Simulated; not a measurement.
# GdCo2B2, PBE: a self-consistent calculation at fixed positions

Program: an electronic-structure code (development build), plane waves with its own PAW datasets. The cell is a known structure type with other elements put in, then strained and with its atoms displaced. It was generated, and needn't be a real material.

## Input

Lengths are in Å, energies in eV and positions fractional. Keys for the starting density, mixing and convergence are left out.

```yaml
crystal:
  lattice:
    - [-0.035733, 3.454955, -0.007703]
    - [3.73977, -0.035733, -0.035936]
    - [1.901706, 1.720262, -5.015715]
  atoms:
    - { symbol: Gd, position: [0.935746, 0.962972, 0.042413] }
    - { symbol: Co, position: [0.785002, 0.242056, 0.51902] }
    - { symbol: Co, position: [0.276434, 0.746815, 0.471647] }
    - { symbol: B, position: [0.338945, 0.435877, 0.22506] }
    - { symbol: B, position: [0.56553, 0.67026, 0.779616] }
kpoints:
  mp_grid: { grid: [6, 5, 4], shift: [0.0, 0.5, 0.5] }
magnetization:
  spin_polarized: false
scf:
  occupations: { method: gaussian, width: 0.0288 }
  lower_state_search: "off"
hamiltonian:
  pseudopotentials: { kind: paw }
  xc: pbe
basis:
  ecutwfc: 420
```

## Result

- Free energy: -19889.2603 eV per cell, -3977.8521 eV per atom (its zero depends on the PAW datasets)
- Energy extrapolated to zero smearing: -19889.2555 eV per cell
- Valence electrons: 58
- k-points at the start of the run: 60
- Spin: not polarised

Electrons near each atom are the smooth valence density's integral over a sphere (radii in Å: Gd 1.40, Co 1.39, B 1.15). The spheres may overlap, only waves up to 11 Å⁻¹ are summed, and the values aren't ionic charges.

| Atom | Electrons |
|---|---|
| Gd 1 | 16.02 |
| Co 2 | 16.91 |
| Co 3 | 16.93 |
| B 4 | 2.78 |
| B 5 | 2.57 |

Long-wave Fourier components of the smooth valence density, as its integral over the cell times exp(-iG·r), in electrons:

| h k l | d, Å | Re | Im |
|---|---|---|---|
| 0 0 1 | 4.993 | -15.2 | -4.71 |
| 0 1 1 | 3.524 | 13.1 | 0.82 |
| 0 1 0 | 3.479 | 9.58 | 3.60 |
| 1 0 1 | 3.269 | 4.34 | 1.63 |
| 1 0 0 | 3.260 | 8.83 | 3.58 |
| 1 -1 0 | 2.563 | -11.9 | 8.01 |
| 1 1 1 | 2.512 | -12.1 | 5.96 |
| 0 1 2 | 2.511 | 2.98 | -3.52 |
| 0 0 2 | 2.497 | 27.2 | -3.11 |
| 0 1 -1 | 2.462 | 4.83 | 3.76 |
| 1 0 2 | 2.403 | 16.1 | -1.75 |
| 1 0 -1 | 2.391 | 9.95 | 4.86 |
| 1 -1 -1 | 2.289 | 27.8 | -1.89 |
| 1 -1 1 | 2.271 | 28.3 | -4.75 |

This state isn't known to be the ground state.
